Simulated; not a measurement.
# SnLuPd2, PBE with spin-orbit coupling: a self-consistent calculation at fixed positions

Program: an electronic-structure code (development build), plane waves with its own PAW datasets. The cell is strained, with displaced atoms. It was generated, and needn't be a real material.

## Input

Lengths are in Å, energies in eV and positions fractional. Keys for the starting density, mixing and convergence are left out.

```yaml
crystal:
  lattice:
    - [-0.069712, 3.405726, 3.344831]
    - [3.338588, -0.015585, 3.290704]
    - [3.354671, 3.367683, -0.031668]
  atoms:
    - { symbol: Sn, position: [0.553996, 0.45479, 0.506098] }
    - { symbol: Lu, position: [0.048266, 0.048222, 0.89787] }
    - { symbol: Pd, position: [0.263552, 0.21589, 0.255594], spin: 1, spin_axis: [0.70572, 0.70846, -0.00666] }
    - { symbol: Pd, position: [0.740765, 0.705383, 0.840756], spin: 1, spin_axis: [0.70572, 0.70846, -0.00666] }
kpoints:
  mp_grid: { grid: [5, 5, 5], shift: [0.0, 0.5, 0.5] }
magnetization:
  noncollinear: true
  spin_orbit: true
scf:
  occupations: { method: fermi_dirac }
hamiltonian:
  pseudopotentials: { kind: paw_fr }
  xc: pbe
basis:
  ecutwfc: 420
```

## Result

- Free energy: -34728.2755 eV per cell, -8682.0689 eV per atom (its zero depends on the PAW datasets)
- Energy extrapolated to zero smearing: -34728.2473 eV per cell
- Valence electrons: 75
- k-points at the start of the run: 125
- Spin: spinor wavefunctions, with every site's spin moment under 0.01 μB

Electrons near each atom are the smooth valence density's integral over a sphere (radii in Å: Sn 1.40, Lu 1.40, Pd 1.40). The spheres may overlap, only waves up to 11 Å⁻¹ are summed, and the values aren't ionic charges.

| Atom | Electrons |
|---|---|
| Sn 1 | 12.37 |
| Lu 2 | 23.11 |
| Pd 3 | 17.38 |
| Pd 4 | 17.41 |

Long-wave Fourier components of the smooth valence density, as its integral over the cell times exp(-iG·r), in electrons:

| h k l | d, Å | Re | Im |
|---|---|---|---|
| 1 0 0 | 3.953 | 7.40 | -2.56 |
| 0 0 1 | 3.895 | 12.7 | 9.94 |
| 0 1 0 | 3.869 | 8.28 | -8.82 |
| 1 1 1 | 3.846 | 5.24 | 1.92 |
| 1 0 1 | 3.394 | 1.90 | 10.6 |
| 0 1 1 | 3.380 | 1.29 | 9.69 |
| 1 1 0 | 3.333 | -0.58 | -16.7 |
| 1 -1 0 | 2.414 | 38.4 | -8.71 |
| 1 0 -1 | 2.404 | 31.9 | -8.79 |
| 2 1 1 | 2.386 | 38.5 | -8.11 |
| 1 1 2 | 2.377 | 33.5 | 2.15 |
| 0 1 -1 | 2.370 | 29.7 | -0.53 |
| 1 2 1 | 2.344 | 38.0 | 0.60 |
| 1 -1 -1 | 2.061 | 10.5 | -4.54 |

This state isn't known to be the ground state.
